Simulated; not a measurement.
# Sn3O3Yb9, r2SCAN: a self-consistent calculation at fixed positions

Program: an electronic-structure code (development build), plane waves with its own PAW datasets. The cell is a slab in vacuum. It was generated, and needn't be a real material.

## Input

Lengths are in Å, energies in eV and positions fractional. Keys for the starting density, mixing and convergence are left out.

```yaml
crystal:
  lattice:
    - [4.969286, 0.0, 0.0]
    - [-0.159565, -4.718288, 0.0]
    - [0.0, 0.0, 29.57856728]
  atoms:
    - { symbol: Sn, position: [0.018873, 0.081252, 0.28737024] }
    - { symbol: Sn, position: [0.949482, 0.98896, 0.46135071] }
    - { symbol: Sn, position: [0.904624, 0.050014, 0.62551683] }
    - { symbol: O, position: [0.462187, 0.52676, 0.37264851] }
    - { symbol: O, position: [0.403237, 0.478427, 0.54190711] }
    - { symbol: O, position: [0.393619, 0.488206, 0.7107951] }
    - { symbol: Yb, position: [0.520902, 0.961872, 0.37592887] }
    - { symbol: Yb, position: [0.431535, 0.001207, 0.55805595] }
    - { symbol: Yb, position: [0.339947, 0.962315, 0.71262976] }
    - { symbol: Yb, position: [0.016515, 0.465551, 0.37281796] }
    - { symbol: Yb, position: [0.96531, 0.474712, 0.54380103] }
    - { symbol: Yb, position: [0.88459, 0.48454, 0.70621012] }
    - { symbol: Yb, position: [0.471723, 0.539538, 0.29642501] }
    - { symbol: Yb, position: [0.425249, 0.520142, 0.46044423] }
    - { symbol: Yb, position: [0.408275, 0.523751, 0.62890652] }
kpoints:
  mp_grid: { grid: [4, 4, 1], shift: [0.5, 0.0, 0.0] }
magnetization:
  spin_polarized: false
scf:
  occupations: { method: cold, width: 0.0107 }
  lower_state_search: standard
hamiltonian:
  pseudopotentials: { kind: paw }
  xc: r2scan
efield:
  axis: 3
  dipole_correction: true
basis:
  ecutwfc: 500
```

## Result

- Free energy: -144087.5004 eV per cell, -9605.8334 eV per atom (its zero depends on the PAW datasets)
- Energy extrapolated to zero smearing: -144087.5000 eV per cell
- Valence electrons: 276
- k-points at the start of the run: 8
- Spin: not polarised

Electrons near each atom are the smooth valence density's integral over a sphere (radii in Å: Sn 1.40, O 0.95, Yb 1.40). The spheres may overlap, only waves up to 11 Å⁻¹ are summed, and the values aren't ionic charges.

| Atom | Electrons |
|---|---|
| Sn 1 | 12.23 |
| Sn 2 | 12.30 |
| Sn 3 | 12.39 |
| O 4 | 5.77 |
| O 5 | 5.71 |
| O 6 | 5.66 |
| Yb 7 | 22.24 |
| Yb 8 | 22.15 |
| Yb 9 | 22.10 |
| Yb 10 | 22.14 |
| Yb 11 | 22.16 |
| Yb 12 | 22.06 |
| Yb 13 | 22.06 |
| Yb 14 | 22.04 |
| Yb 15 | 22.14 |

Long-wave Fourier components of the smooth valence density, as its integral over the cell times exp(-iG·r), in electrons:

| h k l | d, Å | Re | Im |
|---|---|---|---|
| 0 0 1 | 29.579 | -175 | 11.9 |
| 0 0 2 | 14.789 | -4.36 | -4.20 |
| 0 0 3 | 9.860 | 68.9 | -7.26 |
| 0 0 4 | 7.395 | -7.78 | -4.57 |
| 0 0 5 | 5.916 | -34.8 | 32.2 |
| 1 0 0 | 4.966 | -31.9 | -30.3 |
| 0 0 6 | 4.930 | -5.98 | -40.0 |
| 1 0 1 | 4.898 | 27.6 | 23.6 |
| 1 0 -1 | 4.898 | 14.8 | 13.0 |
| 0 1 0 | 4.718 | -43.9 | 2.04 |
| 1 0 2 | 4.708 | -5.77 | -2.60 |
| 1 0 -2 | 4.708 | 5.94 | 5.13 |
| 0 1 1 | 4.659 | 29.3 | 2.90 |
| 0 1 -1 | 4.659 | 29.0 | -4.08 |

This state isn't known to be the ground state.
